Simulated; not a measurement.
# Pr4Au4Ge4, PBE: a self-consistent calculation at fixed positions

Program: an electronic-structure code (development build), plane waves with its own PAW datasets. The cell is a known structure type with other elements put in, at an estimated volume. It was generated, and needn't be a real material.

## Input

Lengths are in Å, energies in eV and positions fractional. Keys for the starting density, mixing and convergence are left out.

```yaml
crystal:
  lattice:
    - [2.27672792, 3.64741618, 3.89978139]
    - [-6.83018376, 3.64741618, 3.89978139]
    - [2.27672792, 3.64741618, -3.89978139]
  atoms:
    - { symbol: Pr, position: [0.4564, 0.75, 0.7936] }
    - { symbol: Pr, position: [0.9564, 0.25, 0.7936] }
    - { symbol: Pr, position: [0.12735, 0.5, 0.37265] }
    - { symbol: Pr, position: [0.62735, 0.0, 0.37265] }
    - { symbol: Au, position: [0.10959, 0.10716, 0.21189] }
    - { symbol: Au, position: [0.60959, 0.60716, 0.21189] }
    - { symbol: Au, position: [0.39527, 0.39284, 0.78325] }
    - { symbol: Au, position: [0.89527, 0.89284, 0.78325] }
    - { symbol: Ge, position: [0.489705, 0.156175, 0.97882] }
    - { symbol: Ge, position: [0.989705, 0.656175, 0.97882] }
    - { symbol: Ge, position: [0.177355, 0.843825, 0.35412] }
    - { symbol: Ge, position: [0.677355, 0.343825, 0.35412] }
kpoints:
  mp_grid: { grid: [4, 3, 4], shift: [0.0, 0.0, 0.0] }
magnetization:
  spin_polarized: true
scf:
  occupations: { method: fermi_dirac }
hamiltonian:
  pseudopotentials: { kind: paw }
  xc: pbe
basis:
  ecutwfc: 420
```

## Result

- Free energy: -97524.8857 eV per cell, -8127.0738 eV per atom (its zero depends on the PAW datasets)
- Energy extrapolated to zero smearing: -97524.4985 eV per cell
- Valence electrons: 184
- k-points at the start of the run: 26
- Spin: collinear
- Total spin moment of the cell: about 9.7 μB

Electrons near each atom are the smooth valence density's integral over a sphere (radii in Å: Pr 1.40, Au 1.40, Ge 1.40). The spheres may overlap, only waves up to 11 Å⁻¹ are summed, and the values aren't ionic charges. The spin moments are the program's own, from other spheres that don't overlap.

| Atom | Electrons | Spin moment, μB |
|---|---|---|
| Pr 1 | 10.45 | 2.22 |
| Pr 2 | 10.45 | 2.22 |
| Pr 3 | 10.51 | 2.19 |
| Pr 4 | 10.51 | 2.19 |
| Au 5 | 17.97 | 0.00 |
| Au 6 | 17.97 | 0.00 |
| Au 7 | 17.97 | 0.00 |
| Au 8 | 17.97 | 0.00 |
| Ge 9 | 13.03 | 0.00 |
| Ge 10 | 13.03 | 0.00 |
| Ge 11 | 13.03 | 0.00 |
| Ge 12 | 13.03 | 0.00 |

Long-wave Fourier components of the smooth valence density, as its integral over the cell times exp(-iG·r), in electrons:

| h k l | d, Å | Re | Im |
|---|---|---|---|
| 0 0 1 | 5.328 | 15.5 | -11.2 |
| 1 1 0 | 5.328 | 15.5 | 11.2 |
| 0 2 -1 | 3.932 | 19.8 | -13.3 |
| 1 -1 0 | 3.932 | 19.8 | -13.3 |
| 1 1 -1 | 3.900 | 21.0 | 13.2 |
| 0 2 0 | 3.863 | -4.27 | 0.00 |
| 1 -1 1 | 3.863 | -4.27 | 0.00 |
| 1 1 1 | 3.647 | -50.6 | 0.00 |
| 0 2 -2 | 2.744 | 24.5 | -17.1 |
| 1 3 -1 | 2.744 | 24.5 | -17.1 |
| 1 -1 -1 | 2.744 | 24.5 | -17.1 |
| 2 0 0 | 2.744 | 24.6 | -17.1 |
| 0 2 1 | 2.674 | -33.9 | -38.4 |
| 1 3 0 | 2.674 | -33.9 | 38.4 |

This state isn't known to be the ground state. An open f shell has many self-consistent states, and a run often ends in a higher one.
